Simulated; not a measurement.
# Hg3Sr3O6, r2SCAN: a self-consistent calculation at fixed positions

Program: an electronic-structure code (development build), plane waves with its own PAW datasets. The cell is a known structure type with other elements put in, at an estimated volume, with no exact symmetry. It was generated, and needn't be a real material.

## Input

Lengths are in Å, energies in eV and positions fractional. Keys for the starting density, mixing and convergence are left out.

```yaml
crystal:
  lattice:
    - [3.8180421, 0.00796028, -0.01010836]
    - [-1.90212769, 3.30014712, 0.00102628]
    - [-0.05008049, -0.02304458, 18.82295063]
  atoms:
    - { symbol: Hg, position: [0.388636, 0.006233, 0.668266] }
    - { symbol: Hg, position: [0.001812, 0.375592, 0.335219] }
    - { symbol: Hg, position: [0.617628, 0.617276, 0.00416] }
    - { symbol: Sr, position: [0.36227, 0.006371, 0.168076] }
    - { symbol: Sr, position: [0.051506, 0.413434, 0.832689] }
    - { symbol: Sr, position: [0.647383, 0.621396, 0.503605] }
    - { symbol: O, position: [0.609476, 0.602115, 0.114542] }
    - { symbol: O, position: [0.381038, 0.043851, 0.765974] }
    - { symbol: O, position: [0.000155, 0.368529, 0.433586] }
    - { symbol: O, position: [0.600935, 0.610366, 0.903727] }
    - { symbol: O, position: [0.000476, 0.366235, 0.226432] }
    - { symbol: O, position: [0.347427, 0.98657, 0.561702] }
kpoints:
  mp_grid: { grid: [5, 5, 1], shift: [0.5, 0.0, 0.5] }
magnetization:
  spin_polarized: false
scf:
  occupations: { method: methfessel_paxton, width: 0.0212 }
  lower_state_search: "off"
hamiltonian:
  pseudopotentials: { kind: paw }
  xc: r2scan
basis:
  ecutwfc: 500
```

## Result

- Free energy: -55565.3859 eV per cell, -4630.4488 eV per atom (its zero depends on the PAW datasets)
- Energy extrapolated to zero smearing: -55565.3859 eV per cell
- Valence electrons: 126
- k-points at the start of the run: 13
- Spin: not polarised

Electrons near each atom are the smooth valence density's integral over a sphere (radii in Å: Hg 1.40, Sr 1.40, O 0.95). The spheres may overlap, only waves up to 11 Å⁻¹ are summed, and the values aren't ionic charges.

| Atom | Electrons |
|---|---|
| Hg 1 | 19.00 |
| Hg 2 | 18.94 |
| Hg 3 | 18.84 |
| Sr 4 | 8.24 |
| Sr 5 | 8.13 |
| Sr 6 | 8.13 |
| O 7 | 5.65 |
| O 8 | 5.76 |
| O 9 | 5.75 |
| O 10 | 5.73 |
| O 11 | 5.65 |
| O 12 | 5.67 |

Long-wave Fourier components of the smooth valence density, as the integral over the cell of the density times exp(-iG·r), in electrons:

| h k l | d, Å | Re | Im |
|---|---|---|---|
| 0 0 1 | 18.823 | -0.25 | -0.84 |
| 0 0 2 | 9.411 | -0.58 | -1.61 |
| 0 0 3 | 6.274 | 15.8 | -1.52 |
| 0 0 4 | 4.706 | -0.13 | 1.62 |
| 0 0 5 | 3.764 | 0.98 | 3.40 |
| 1 0 0 | 3.312 | -12.6 | -2.55 |
| 0 1 0 | 3.304 | -13.7 | -2.34 |
| 1 -1 0 | 3.300 | -9.81 | -1.08 |
| 1 0 -1 | 3.265 | -25.7 | 38.2 |
| 1 0 1 | 3.259 | -4.65 | -9.65 |
| 0 1 -1 | 3.256 | -5.88 | -6.99 |
| 0 1 1 | 3.253 | -23.7 | 38.5 |
| 1 -1 -1 | 3.252 | 8.06 | 1.16 |
| 1 -1 1 | 3.248 | 46.2 | 0.18 |

This state isn't known to be the ground state.
